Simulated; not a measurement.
# Fe2F4, r2SCAN with spin-orbit coupling: a self-consistent calculation at fixed positions

Program: an electronic-structure code (development build), plane waves with its own PAW datasets. The cell is a known structure type with other elements put in, at an estimated volume. It was generated, and needn't be a real material.

## Input

Lengths are in Å, energies in eV and positions fractional. Keys for the starting density, mixing and convergence are left out.

```yaml
crystal:
  lattice:
    - [4.709248, 0.0, 0.0]
    - [0.0, 4.709248, 0.0]
    - [0.0, 0.0, 3.186771]
  atoms:
    - { symbol: Fe, position: [0.0, 0.0, 0.0], spin: 4, spin_axis: [0.0, 0.0, 1.0] }
    - { symbol: Fe, position: [0.5, 0.5, 0.5], spin: -4, spin_axis: [0.0, 0.0, 1.0] }
    - { symbol: F, position: [0.3052, 0.3052, 0.0] }
    - { symbol: F, position: [0.1948, 0.8052, 0.5] }
    - { symbol: F, position: [0.6948, 0.6948, 0.0] }
    - { symbol: F, position: [0.8052, 0.1948, 0.5] }
kpoints:
  mp_grid: { grid: [4, 4, 6], shift: [0.5, 0.5, 0.0] }
magnetization:
  noncollinear: true
  spin_orbit: true
scf:
  occupations: { method: fermi_dirac }
hamiltonian:
  pseudopotentials: { kind: paw_fr }
  xc: r2scan
basis:
  ecutwfc: 500
```

## Result

- Free energy: -12210.6575 eV per cell, -2035.1096 eV per atom (its zero depends on the PAW datasets)
- Energy extrapolated to zero smearing: -12210.6546 eV per cell
- Valence electrons: 60
- k-points at the start of the run: 12
- Spin: spinor wavefunctions
- Total spin moment of the cell: about (0.0, 0.0, 0.0) μB

Electrons near each atom are the smooth valence density's integral over a sphere (radii in Å: Fe 1.40, F 0.96). The spheres may overlap, only waves up to 11 Å⁻¹ are summed, and the values aren't ionic charges. The spin moments are the program's own, under a smooth weight round each atom that overlaps its neighbours', so an atom can show some of a neighbour's spin and they needn't add up to the total.

| Atom | Electrons | Spin moment (x, y, z), μB |
|---|---|---|
| Fe 1 | 15.48 | 0.00, 0.00, 3.49 |
| Fe 2 | 15.48 | 0.00, 0.00, -3.49 |
| F 3 | 6.78 | 0.00, 0.00, -0.08 |
| F 4 | 6.78 | 0.00, 0.00, 0.08 |
| F 5 | 6.78 | 0.00, 0.00, -0.08 |
| F 6 | 6.78 | 0.00, 0.00, 0.08 |

Long-wave Fourier components of the smooth valence density, as its integral over the cell times exp(-iG·r), in electrons:

| h k l | d, Å | Re | Im |
|---|---|---|---|
| 1 1 0 | 3.330 | 26.4 | 0.00 |
| 1 -1 0 | 3.330 | 26.4 | 0.00 |
| 0 1 1 | 2.639 | 14.1 | 0.00 |
| 0 1 -1 | 2.639 | 14.1 | 0.00 |
| 1 0 1 | 2.639 | 14.1 | 0.00 |
| 1 0 -1 | 2.639 | 14.1 | 0.00 |
| 0 2 0 | 2.355 | 5.15 | 0.00 |
| 2 0 0 | 2.355 | 5.15 | 0.00 |
| 1 1 1 | 2.302 | -16.1 | 0.00 |
| 1 1 -1 | 2.302 | -16.1 | 0.00 |
| 1 -1 1 | 2.302 | 16.1 | 0.00 |
| 1 -1 -1 | 2.302 | 16.1 | 0.00 |
| 1 2 0 | 2.106 | 10.4 | 0.00 |
| 1 -2 0 | 2.106 | -10.4 | 0.00 |

This state isn't known to be the ground state.
